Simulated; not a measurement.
# H2F4, revPBE: a self-consistent calculation at fixed positions

Program: an electronic-structure code (development build), plane waves with its own PAW datasets. The cell is a known structure type with other elements put in, then strained and with its atoms displaced. It was generated, and needn't be a real material.

## Input

Lengths are in Å, energies in eV and positions fractional. Keys for the starting density, mixing and convergence are left out.

```yaml
crystal:
  lattice:
    - [1.289585, 2.142184, 0.036456]
    - [-1.260933, 2.125642, 0.072335]
    - [-0.140221, 0.24547, 9.926355]
  atoms:
    - { symbol: H, position: [0.289023, 0.361784, 0.260961] }
    - { symbol: H, position: [0.606066, 0.707147, 0.742996] }
    - { symbol: F, position: [0.218342, 0.365796, 0.605979] }
    - { symbol: F, position: [0.587915, 0.607881, 0.092353] }
    - { symbol: F, position: [0.447098, 0.264762, 0.855323] }
    - { symbol: F, position: [0.685255, 0.663851, 0.389053] }
kpoints:
  mp_grid: { grid: [8, 8, 2], shift: [0.0, 0.5, 0.0] }
magnetization:
  spin_polarized: false
scf:
  occupations: { method: fermi_dirac }
  lower_state_search: "off"
hamiltonian:
  pseudopotentials: { kind: paw }
  xc: revpbe
basis:
  ecutwfc: 420
```

## Result

- Free energy: -3258.2952 eV per cell, -543.0492 eV per atom (its zero depends on the PAW datasets)
- Energy extrapolated to zero smearing: -3258.1655 eV per cell
- Valence electrons: 30
- k-points at the start of the run: 64
- Spin: not polarised

Electrons near each atom are the smooth valence density's integral over a sphere (radii in Å: H 0.66, F 0.96). The spheres may overlap, only waves up to 11 Å⁻¹ are summed, and the values aren't ionic charges.

| Atom | Electrons |
|---|---|
| H 1 | 0.28 |
| H 2 | 0.30 |
| F 3 | 6.40 |
| F 4 | 6.36 |
| F 5 | 6.45 |
| F 6 | 6.42 |

Long-wave Fourier components of the smooth valence density, as its integral over the cell times exp(-iG·r), in electrons:

| h k l | d, Å | Re | Im |
|---|---|---|---|
| 0 0 1 | 9.914 | -0.80 | 1.49 |
| 0 0 2 | 4.957 | 2.35 | 0.49 |
| 0 0 3 | 3.305 | -0.81 | -3.04 |
| 0 0 4 | 2.478 | -15.4 | -6.29 |
| 1 0 0 | 2.202 | -8.81 | 0.51 |
| 0 1 0 | 2.175 | -8.92 | -1.06 |
| 1 0 1 | 2.150 | 2.17 | 1.55 |
| 1 0 -1 | 2.149 | -11.7 | 1.02 |
| 0 1 1 | 2.147 | 9.49 | 0.59 |
| 1 1 0 | 2.132 | -5.84 | -1.18 |
| 1 1 1 | 2.106 | -3.15 | -2.01 |
| 0 1 -1 | 2.102 | -7.56 | -1.85 |
| 1 1 -1 | 2.063 | 13.3 | 2.23 |
| 0 1 2 | 2.029 | -1.98 | 4.79 |

This state isn't known to be the ground state.
